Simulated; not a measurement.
# IrSr, PBE: a self-consistent calculation at fixed positions

Program: an electronic-structure code (development build), plane waves with its own PAW datasets. The cell is a known structure type with other elements put in, then strained and with its atoms displaced. It was generated, and needn't be a real material.

## Input

Lengths are in Å, energies in eV and positions fractional. Keys for the starting density, mixing and convergence are left out.

```yaml
crystal:
  lattice:
    - [1.545312, 2.703595, 0.008667]
    - [-1.520362, 2.68919, 0.024575]
    - [-0.026404, 0.031856, 5.209422]
  atoms:
    - { symbol: Ir, position: [0.901472, 0.101985, 0.990788] }
    - { symbol: Sr, position: [0.377294, 0.293324, 0.512241] }
kpoints:
  mp_grid: { grid: [7, 7, 4], shift: [0.5, 0.5, 0.5] }
magnetization:
  spin_polarized: false
scf:
  occupations: { method: fermi_dirac }
  lower_state_search: "off"
hamiltonian:
  pseudopotentials: { kind: paw }
  xc: pbe
basis:
  ecutwfc: 420
```

## Result

- Free energy: -15478.1275 eV per cell, -7739.0637 eV per atom (its zero depends on the PAW datasets)
- Energy extrapolated to zero smearing: -15478.0978 eV per cell
- Valence electrons: 27
- k-points at the start of the run: 98
- Spin: not polarised

Electrons near each atom are the smooth valence density's integral over a sphere (radii in Å: Ir 1.40, Sr 1.40). The spheres may overlap, only waves up to 11 Å⁻¹ are summed, and the values aren't ionic charges.

| Atom | Electrons |
|---|---|
| Ir 1 | 15.67 |
| Sr 2 | 8.36 |

Long-wave Fourier components of the smooth valence density, as its integral over the cell times exp(-iG·r), in electrons:

| h k l | d, Å | Re | Im |
|---|---|---|---|
| 0 0 1 | 5.209 | 6.83 | 1.41 |
| 1 1 0 | 2.696 | 6.94 | 3.35 |
| 1 0 0 | 2.676 | 4.31 | 2.30 |
| 0 1 0 | 2.654 | 5.93 | -9.02 |
| 0 0 2 | 2.604 | 11.9 | 0.39 |
| 1 1 1 | 2.407 | 9.00 | -2.78 |
| 1 0 -1 | 2.383 | 8.57 | 6.49 |
| 1 1 -1 | 2.382 | 9.29 | -3.40 |
| 0 1 1 | 2.379 | 7.41 | -1.00 |
| 1 0 1 | 2.377 | 8.35 | 6.84 |
| 0 1 -1 | 2.351 | 6.28 | -1.58 |
| 1 1 2 | 1.885 | 4.32 | 2.34 |
| 0 1 2 | 1.873 | 3.52 | -4.29 |
| 1 0 -2 | 1.869 | 3.17 | 0.85 |

This state isn't known to be the ground state.
